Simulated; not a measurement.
# Pd2Eu, a composed functional: a self-consistent calculation at fixed positions

Program: an electronic-structure code (development build), plane waves with its own PAW datasets. The cell is strained, with displaced atoms. It was generated, and needn't be a real material.

## Input

Lengths are in Å, energies in eV and positions fractional. Keys for the starting density, mixing and convergence are left out.

```yaml
crystal:
  lattice:
    - [0.034464, 4.158276, -0.016751]
    - [4.261124, 0.034464, -0.021009]
    - [2.17227, 2.115885, -4.958891]
  atoms:
    - { symbol: Pd, position: [0.716299, 0.210257, 0.519344], spin: 1.0 }
    - { symbol: Pd, position: [0.262792, 0.723283, 0.525218], spin: 1.0 }
    - { symbol: Eu, position: [0.987515, 0.960212, 0.030349], spin: 7.0 }
kpoints:
  mp_grid: { grid: [5, 5, 4], shift: [0, 0, 0] }
magnetization:
  spin_polarized: true
scf:
  occupations: { method: cold, width: 0.0199 }
hamiltonian:
  pseudopotentials: { kind: paw }
  xc:
    exchange: pbe
    correlation: pbe
    exx: { coeff: 0.395, omega: 0.128 }
basis:
  ecutwfc: 420
```

## Result

- Free energy: -22724.7279 eV per cell, -7574.9093 eV per atom (its zero depends on the PAW datasets)
- Energy extrapolated to zero smearing: -22724.7279 eV per cell
- Valence electrons: 53
- k-points at the start of the run: 51
- Spin: collinear
- Total spin moment of the cell: about 7.2 μB

Electrons near each atom are the smooth valence density's integral over a sphere (radii in Å: Pd 1.40, Eu 1.40). The spheres may overlap, only waves up to 11 Å⁻¹ are summed, and the values aren't ionic charges. The spin moments are the program's own, from other spheres that don't overlap.

| Atom | Electrons | Spin moment, μB |
|---|---|---|
| Pd 1 | 17.19 | -0.03 |
| Pd 2 | 17.19 | -0.03 |
| Eu 3 | 14.79 | 6.98 |

Long-wave Fourier components of the smooth valence density, as its integral over the cell times exp(-iG·r), in electrons:

| h k l | d, Å | Re | Im |
|---|---|---|---|
| 0 0 1 | 4.940 | -17.4 | 1.77 |
| 0 1 1 | 3.926 | 10.2 | 0.59 |
| 0 1 0 | 3.898 | 12.5 | 3.15 |
| 1 0 1 | 3.843 | 16.1 | -1.64 |
| 1 0 0 | 3.821 | 7.61 | 0.65 |
| 1 1 1 | 3.000 | -13.0 | -1.72 |
| 1 -1 0 | 2.952 | -13.2 | 1.62 |
| 0 1 2 | 2.618 | 10.2 | -1.25 |
| 0 1 -1 | 2.593 | 7.32 | 3.50 |
| 1 0 2 | 2.591 | 4.54 | -1.76 |
| 1 1 2 | 2.579 | 28.5 | -0.55 |
| 1 0 -1 | 2.572 | 10.8 | 2.79 |
| 1 1 0 | 2.550 | 27.2 | 8.12 |
| 1 -1 -1 | 2.535 | 28.5 | 0.09 |

This state isn't known to be the ground state.
